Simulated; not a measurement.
# Au2Br6Cs2, a composed functional: a self-consistent calculation at fixed positions

Program: an electronic-structure code (development build), plane waves with its own PAW datasets. The cell is a slab in vacuum. It was generated, and needn't be a real material.

## Input

Lengths are in Å, energies in eV and positions fractional. Keys for the starting density, mixing and convergence are left out.

```yaml
crystal:
  lattice:
    - [7.86704, 0.0, 0.0]
    - [-3.794366, -6.712763, 0.0]
    - [0.0, 0.0, 17.741497]
  atoms:
    - { symbol: Au, position: [0.662424, 0.25693, 0.306549] }
    - { symbol: Au, position: [0.385066, 0.637826, 0.134514] }
    - { symbol: Br, position: [0.207446, 0.259333, 0.038335] }
    - { symbol: Br, position: [0.166372, 0.810343, 0.040794] }
    - { symbol: Br, position: [0.555389, 0.011876, 0.240313] }
    - { symbol: Br, position: [0.553136, 0.466903, 0.239021] }
    - { symbol: Br, position: [0.072403, 0.465356, 0.211969] }
    - { symbol: Br, position: [0.650279, 0.751005, 0.069067] }
    - { symbol: Cs, position: [0.029337, 0.94957, 0.229075] }
    - { symbol: Cs, position: [0.685719, 0.299715, 0.052058] }
kpoints:
  mp_grid: { grid: [3, 3, 1], shift: [0.5, 0.5, 0.0] }
magnetization:
  spin_polarized: false
scf:
  occupations: { method: fermi_dirac, width: 0.1159 }
  lower_state_search: "off"
hamiltonian:
  pseudopotentials: { kind: paw }
  xc: { exchange: r2scan, correlation: pbe }
basis:
  ecutwfc: 500
```

## Result

- Free energy: -54453.6156 eV per cell, -5445.3616 eV per atom (its zero depends on the PAW datasets)
- Energy extrapolated to zero smearing: -54453.5135 eV per cell
- Valence electrons: 98
- k-points at the start of the run: 5
- Spin: not polarised

Electrons near each atom are the smooth valence density's integral over a sphere (radii in Å: Au 1.40, Br 1.40, Cs 1.40). The spheres may overlap, only waves up to 11 Å⁻¹ are summed, and the values aren't ionic charges.

| Atom | Electrons |
|---|---|
| Au 1 | 18.19 |
| Au 2 | 17.91 |
| Br 3 | 5.97 |
| Br 4 | 5.97 |
| Br 5 | 6.79 |
| Br 6 | 6.13 |
| Br 7 | 6.12 |
| Br 8 | 6.44 |
| Cs 9 | 6.68 |
| Cs 10 | 6.68 |

Long-wave Fourier components of the smooth valence density, as its integral over the cell times exp(-iG·r), in electrons:

| h k l | d, Å | Re | Im |
|---|---|---|---|
| 0 0 1 | 17.741 | 37.4 | -69.4 |
| 0 0 2 | 8.871 | -19.9 | -28.4 |
| 1 0 0 | 6.849 | -22.4 | 3.34 |
| 1 -1 0 | 6.726 | -12.0 | 2.76 |
| 0 1 0 | 6.713 | -11.2 | -5.82 |
| 1 0 1 | 6.389 | 1.57 | 4.95 |
| 1 0 -1 | 6.389 | -11.7 | -31.4 |
| 1 -1 1 | 6.289 | 7.75 | 22.7 |
| 1 -1 -1 | 6.289 | 3.71 | -0.77 |
| 0 1 1 | 6.278 | -14.2 | 21.2 |
| 0 1 -1 | 6.278 | -1.06 | 4.81 |
| 0 0 3 | 5.914 | 5.93 | 1.46 |
| 1 0 2 | 5.421 | -10.8 | -5.33 |
| 1 0 -2 | 5.421 | 25.7 | -16.8 |

This state isn't known to be the ground state.
